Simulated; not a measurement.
# Pr2Se2Te4, RPBE: a self-consistent calculation at fixed positions

Program: an electronic-structure code (development build), plane waves with its own PAW datasets. The cell is strained, with displaced atoms. It was generated, and needn't be a real material.

## Input

Lengths are in Å, energies in eV and positions fractional. Keys for the starting density, mixing and convergence are left out.

```yaml
crystal:
  lattice:
    - [4.35458, -0.048927, 0.093584]
    - [2.320982, -12.559286, -0.072335]
    - [-0.093804, -0.040657, -4.289922]
  atoms:
    - { symbol: Pr, position: [0.22164, 0.638086, 0.701771] }
    - { symbol: Pr, position: [0.789768, 0.366399, 0.246749] }
    - { symbol: Se, position: [0.251292, 0.418946, 0.762232] }
    - { symbol: Se, position: [0.707433, 0.592873, 0.250153] }
    - { symbol: Te, position: [0.922387, 0.144245, 0.765563] }
    - { symbol: Te, position: [0.089201, 0.865196, 0.298289] }
    - { symbol: Te, position: [0.586271, 0.85301, 0.778458] }
    - { symbol: Te, position: [0.467748, 0.13171, 0.25748] }
kpoints:
  mp_grid: { grid: [4, 2, 4], shift: [0.0, 0.0, 0.5] }
magnetization:
  spin_polarized: false
scf:
  occupations: { method: methfessel_paxton, width: 0.152 }
  lower_state_search: "off"
hamiltonian:
  pseudopotentials: { kind: paw }
  xc: rpbe
basis:
  ecutwfc: 420
```

## Result

- Free energy: -52801.0283 eV per cell, -6600.1285 eV per atom (its zero depends on the PAW datasets)
- Energy extrapolated to zero smearing: -52801.0169 eV per cell
- Valence electrons: 122
- k-points at the start of the run: 16
- Spin: not polarised

Electrons near each atom are the smooth valence density's integral over a sphere (radii in Å: Pr 1.40, Se 1.40, Te 1.40). The spheres may overlap, only waves up to 11 Å⁻¹ are summed, and the values aren't ionic charges.

| Atom | Electrons |
|---|---|
| Pr 1 | 10.39 |
| Pr 2 | 10.35 |
| Se 3 | 15.11 |
| Se 4 | 15.12 |
| Te 5 | 14.04 |
| Te 6 | 14.03 |
| Te 7 | 14.04 |
| Te 8 | 14.02 |

Long-wave Fourier components of the smooth valence density, as its integral over the cell times exp(-iG·r), in electrons:

| h k l | d, Å | Re | Im |
|---|---|---|---|
| 0 1 0 | 12.531 | -3.27 | 1.58 |
| 0 2 0 | 6.265 | 0.54 | -1.10 |
| 1 1 0 | 4.303 | 1.04 | -0.40 |
| 0 0 1 | 4.286 | -2.16 | -0.07 |
| 1 0 0 | 4.270 | -1.42 | 2.40 |
| 0 3 0 | 4.177 | -25.6 | -1.87 |
| 0 1 1 | 4.080 | 1.37 | -5.12 |
| 0 1 -1 | 4.031 | -1.74 | -2.61 |
| 1 2 0 | 3.896 | 8.79 | 1.72 |
| 1 -1 0 | 3.822 | -0.51 | 4.42 |
| 0 2 1 | 3.571 | -7.84 | -0.87 |
| 0 2 -1 | 3.506 | 8.87 | 3.14 |
| 1 3 0 | 3.324 | -11.6 | -0.21 |
| 1 -2 0 | 3.248 | -12.4 | -7.54 |

This state isn't known to be the ground state.
